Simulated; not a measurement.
# Rh3Ho3In3, PBE: a self-consistent calculation at fixed positions

Program: an electronic-structure code (development build), plane waves with its own PAW datasets. The cell is a slab in vacuum. It was generated, and needn't be a real material.

## Input

Lengths are in Å, energies in eV and positions fractional. Keys for the starting density, mixing and convergence are left out.

```yaml
crystal:
  lattice:
    - [3.728314, 0.0, 0.0]
    - [0.299128, -7.137517, 0.0]
    - [0.0, 0.0, 21.87626969]
  atoms:
    - { symbol: Rh, position: [0.036326, 0.562159, 0.40138447] }
    - { symbol: Rh, position: [0.970236, 0.025481, 0.5161661] }
    - { symbol: Ho, position: [0.574115, 0.852438, 0.42678731] }
    - { symbol: Ho, position: [0.517195, 0.354726, 0.47645778] }
    - { symbol: Ho, position: [0.58189, 0.927675, 0.61145112] }
    - { symbol: In, position: [0.075656, 0.651693, 0.53293639] }
    - { symbol: In, position: [0.008489, 0.164555, 0.38854888] }
    - { symbol: In, position: [0.097948, 0.248306, 0.60647653] }
    - { symbol: Rh, position: [0.544989, 0.51079, 0.60677996] }
kpoints:
  mp_grid: { grid: [5, 3, 1], shift: [0.5, 0.5, 0.0] }
magnetization:
  spin_polarized: false
scf:
  occupations: { method: fermi_dirac }
  lower_state_search: "off"
hamiltonian:
  pseudopotentials: { kind: paw }
  xc: pbe
efield:
  axis: 3
  dipole_correction: true
basis:
  ecutwfc: 420
```

## Result

- Free energy: -69953.6280 eV per cell, -7772.6253 eV per atom (its zero depends on the PAW datasets)
- Energy extrapolated to zero smearing: -69952.5740 eV per cell
- Valence electrons: 153
- k-points at the start of the run: 8
- Spin: not polarised

Electrons near each atom are the smooth valence density's integral over a sphere (radii in Å: Rh 1.40, Ho 1.40, In 1.40). The spheres may overlap, only waves up to 11 Å⁻¹ are summed, and the values aren't ionic charges.

| Atom | Electrons |
|---|---|
| Rh 1 | 16.16 |
| Rh 2 | 16.38 |
| Ho 3 | 19.08 |
| Ho 4 | 19.08 |
| Ho 5 | 19.08 |
| In 6 | 11.71 |
| In 7 | 11.53 |
| In 8 | 11.70 |
| Rh 9 | 16.27 |

Long-wave Fourier components of the smooth valence density, as the integral over the cell of the density times exp(-iG·r), in electrons:

| h k l | d, Å | Re | Im |
|---|---|---|---|
| 0 0 1 | 21.876 | -131 | 5.81 |
| 0 0 2 | 10.938 | 76.3 | -6.57 |
| 0 0 3 | 7.292 | -13.9 | 0.71 |
| 0 1 0 | 7.138 | 1.50 | 0.81 |
| 0 1 1 | 6.785 | -0.12 | 1.88 |
| 0 1 -1 | 6.785 | -2.28 | -3.55 |
| 0 1 2 | 5.978 | -1.63 | -3.90 |
| 0 1 -2 | 5.978 | 2.78 | 4.55 |
| 0 0 4 | 5.469 | -30.4 | 8.81 |
| 0 1 3 | 5.101 | 2.71 | 5.82 |
| 0 1 -3 | 5.101 | -3.18 | -2.14 |
| 0 0 5 | 4.375 | 43.3 | -16.5 |
| 0 1 4 | 4.341 | -1.78 | -8.51 |
| 0 1 -4 | 4.341 | 2.88 | -3.63 |

This state isn't known to be the ground state. Spin polarisation was switched off, and a magnetic state may lie much lower.
